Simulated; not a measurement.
# Ga8RuU2, r2SCAN: a self-consistent calculation at fixed positions

Program: an electronic-structure code (development build), plane waves with its own PAW datasets. The cell matches entry 1527454 of the Crystallography Open Database, at 1.011 times its volume per atom.

## Input

Lengths are in Å, energies in eV and positions fractional. Keys for the starting density, mixing and convergence are left out.

```yaml
crystal:
  lattice:
    - [4.308324, 0.0, 0.0]
    - [0.0, 4.308324, 0.0]
    - [0.0, 0.0, 11.098734]
  atoms:
    - { symbol: Ga, position: [0.0, 0.5, 0.882] }
    - { symbol: Ga, position: [0.5, 0.0, 0.882] }
    - { symbol: Ga, position: [0.0, 0.5, 0.118] }
    - { symbol: Ga, position: [0.5, 0.0, 0.118] }
    - { symbol: Ga, position: [0.0, 0.5, 0.5] }
    - { symbol: Ga, position: [0.5, 0.0, 0.5] }
    - { symbol: Ru, position: [0.0, 0.0, 0.0] }
    - { symbol: U, position: [0.0, 0.0, 0.6921] }
    - { symbol: U, position: [0.0, 0.0, 0.3079] }
    - { symbol: Ga, position: [0.5, 0.5, 0.704] }
    - { symbol: Ga, position: [0.5, 0.5, 0.296] }
kpoints:
  mp_grid: { grid: [4, 4, 2], shift: [0.0, 0.0, 0.5] }
magnetization:
  spin_polarized: false
scf:
  occupations: { method: fermi_dirac }
  lower_state_search: standard
hamiltonian:
  pseudopotentials: { kind: paw }
  xc: r2scan
basis:
  ecutwfc: 500
```

## Result

- Free energy: -64414.4215 eV per cell, -5855.8565 eV per atom (its zero depends on the PAW datasets)
- Energy extrapolated to zero smearing: -64414.2392 eV per cell
- Valence electrons: 148
- k-points at the start of the run: 6
- Spin: not polarised

Electrons near each atom are the smooth valence density's integral over a sphere (radii in Å: Ga 1.40, Ru 1.40, U 1.40). The spheres may overlap, only waves up to 11 Å⁻¹ are summed, and the values aren't ionic charges.

| Atom | Electrons |
|---|---|
| Ga 1 | 12.21 |
| Ga 2 | 12.21 |
| Ga 3 | 12.21 |
| Ga 4 | 12.21 |
| Ga 5 | 12.04 |
| Ga 6 | 12.04 |
| Ru 7 | 15.50 |
| U 8 | 10.82 |
| U 9 | 10.82 |
| Ga 10 | 12.05 |
| Ga 11 | 12.05 |

Long-wave Fourier components of the smooth valence density, as the integral over the cell of the density times exp(-iG·r), in electrons:

| h k l | d, Å | Re | Im |
|---|---|---|---|
| 0 0 1 | 11.099 | 10.9 | 0.00 |
| 0 0 2 | 5.549 | 5.96 | 0.00 |
| 0 1 0 | 4.308 | 8.36 | 0.00 |
| 1 0 0 | 4.308 | 8.36 | 0.00 |
| 0 1 1 | 4.016 | 12.3 | 0.00 |
| 0 1 -1 | 4.016 | 12.3 | 0.00 |
| 1 0 1 | 4.016 | 12.3 | 0.00 |
| 1 0 -1 | 4.016 | 12.3 | 0.00 |
| 0 0 3 | 3.700 | -4.84 | 0.00 |
| 0 1 2 | 3.403 | 17.4 | 0.00 |
| 0 1 -2 | 3.403 | 17.4 | 0.00 |
| 1 0 2 | 3.403 | 17.4 | 0.00 |
| 1 0 -2 | 3.403 | 17.4 | 0.00 |
| 1 1 0 | 3.046 | -16.1 | 0.00 |

This state isn't known to be the ground state.
